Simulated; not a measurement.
# P2Sb2, HSE06 with spin-orbit coupling: a self-consistent calculation at fixed positions

Program: an electronic-structure code (development build), plane waves with its own PAW datasets. The cell is a known structure type with other elements put in, at an estimated volume. It was generated, and needn't be a real material.

## Input

Lengths are in Å, energies in eV and positions fractional. Keys for the starting density, mixing and convergence are left out.

```yaml
crystal:
  lattice:
    - [0.0, 3.75548, 0.0]
    - [3.75548, 0.0, 0.0]
    - [1.87774, 1.87774, -6.353972]
  atoms:
    - { symbol: P, position: [0.416, 0.416, 0.168] }
    - { symbol: P, position: [0.166, 0.666, 0.668] }
    - { symbol: Sb, position: [0.0, 0.0, 0.0] }
    - { symbol: Sb, position: [0.75, 0.25, 0.5] }
kpoints:
  mp_grid: { grid: [3, 3, 2], shift: [0, 0, 0] }
magnetization:
  noncollinear: true
  spin_orbit: true
scf:
  occupations: { method: methfessel_paxton, width: 0.0404 }
hamiltonian:
  pseudopotentials: { kind: paw_fr }
  xc: hse06
basis:
  ecutwfc: 420
```

## Result

The hybrid ran on the mesh above. Its free energy and density were then corrected to a 5×5×3 mesh, by adding the change that a PBE run showed between the two meshes.

- Free energy: -14483.5813 eV per cell, -3620.8953 eV per atom (its zero depends on the PAW datasets)
- Valence electrons: 40
- k-points at the start of the run: 8
- Spin: spinor wavefunctions, with every site's spin moment under 0.01 μB

Electrons near each atom are the smooth valence density's integral over a sphere (radii in Å: P 1.39, Sb 1.40). The spheres may overlap, only waves up to 11 Å⁻¹ are summed, and the values aren't ionic charges.

| Atom | Electrons |
|---|---|
| P 1 | 4.31 |
| P 2 | 4.31 |
| Sb 3 | 12.94 |
| Sb 4 | 12.94 |

Long-wave Fourier components of the smooth valence density, as its integral over the cell times exp(-iG·r), in electrons:

| h k l | d, Å | Re | Im |
|---|---|---|---|
| 0 1 0 | 3.602 | 6.72 | -9.17 |
| 0 1 1 | 3.602 | 6.72 | 9.17 |
| 1 0 0 | 3.602 | 9.17 | 6.72 |
| 1 0 1 | 3.602 | 9.17 | -6.72 |
| 0 0 2 | 3.177 | 16.4 | -3.37 |
| 0 1 2 | 2.810 | 9.84 | -6.91 |
| 0 1 -1 | 2.810 | 9.83 | 6.91 |
| 1 0 2 | 2.810 | 6.91 | 9.84 |
| 1 0 -1 | 2.810 | 6.91 | -9.83 |
| 1 1 0 | 2.450 | 15.6 | 1.60 |
| 1 1 2 | 2.450 | 15.6 | -1.61 |
| 1 -1 1 | 2.450 | 15.6 | -1.60 |
| 1 -1 -1 | 2.450 | 15.6 | 1.60 |
| 0 1 -2 | 2.105 | 6.37 | -6.72 |

This state isn't known to be the ground state.
